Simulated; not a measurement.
# HSnGaCa, PBE: a self-consistent calculation at fixed positions

Program: an electronic-structure code (development build), plane waves with its own PAW datasets. The cell is strained, with displaced atoms. It was generated, and needn't be a real material.

## Input

Lengths are in Å, energies in eV and positions fractional. Keys for the starting density, mixing and convergence are left out.

```yaml
crystal:
  lattice:
    - [2.220337, 3.825584, -0.008528]
    - [-2.234145, 3.833556, 0.014309]
    - [-0.025871, 0.003781, 5.017927]
  atoms:
    - { symbol: H, position: [0.680669, 0.669019, 0.957626] }
    - { symbol: Sn, position: [0.341909, 0.284679, 0.454394] }
    - { symbol: Ga, position: [0.645725, 0.65279, 0.64653] }
    - { symbol: Ca, position: [0.980121, 0.985408, 0.015953] }
kpoints:
  mp_grid: { grid: [5, 5, 4], shift: [0.0, 0.5, 0.5] }
magnetization:
  spin_polarized: false
scf:
  occupations: { method: fermi_dirac }
  lower_state_search: "off"
hamiltonian:
  pseudopotentials: { kind: paw }
  xc: pbe
basis:
  ecutwfc: 420
```

## Result

- Free energy: -11641.2671 eV per cell, -2910.3168 eV per atom (its zero depends on the PAW datasets)
- Energy extrapolated to zero smearing: -11641.2654 eV per cell
- Valence electrons: 38
- k-points at the start of the run: 50
- Spin: not polarised

Electrons near each atom are the smooth valence density's integral over a sphere (radii in Å: H 0.66, Sn 1.40, Ga 1.40, Ca 1.40). The spheres may overlap, only waves up to 11 Å⁻¹ are summed, and the values aren't ionic charges.

| Atom | Electrons |
|---|---|
| H 1 | 0.69 |
| Sn 2 | 12.33 |
| Ga 3 | 12.25 |
| Ca 4 | 8.38 |

Long-wave Fourier components of the smooth valence density, as its integral over the cell times exp(-iG·r), in electrons:

| h k l | d, Å | Re | Im |
|---|---|---|---|
| 0 0 1 | 5.018 | -9.11 | 5.19 |
| 0 1 0 | 3.857 | -1.81 | 0.04 |
| 1 0 0 | 3.845 | -5.39 | 1.42 |
| 1 1 0 | 3.829 | -3.99 | -1.93 |
| 0 1 1 | 3.072 | 1.76 | 0.01 |
| 1 0 -1 | 3.064 | 20.9 | 7.36 |
| 1 1 1 | 3.046 | 21.2 | -0.87 |
| 0 1 -1 | 3.044 | 18.5 | 8.57 |
| 1 1 -1 | 3.042 | 3.34 | 1.48 |
| 1 0 1 | 3.040 | 5.11 | -0.22 |
| 0 0 2 | 2.509 | 8.73 | -4.83 |
| 1 -1 0 | 2.227 | 17.7 | -1.66 |
| 1 2 0 | 2.218 | 16.6 | 6.57 |
| 2 1 0 | 2.212 | 17.2 | 4.99 |

This state isn't known to be the ground state.
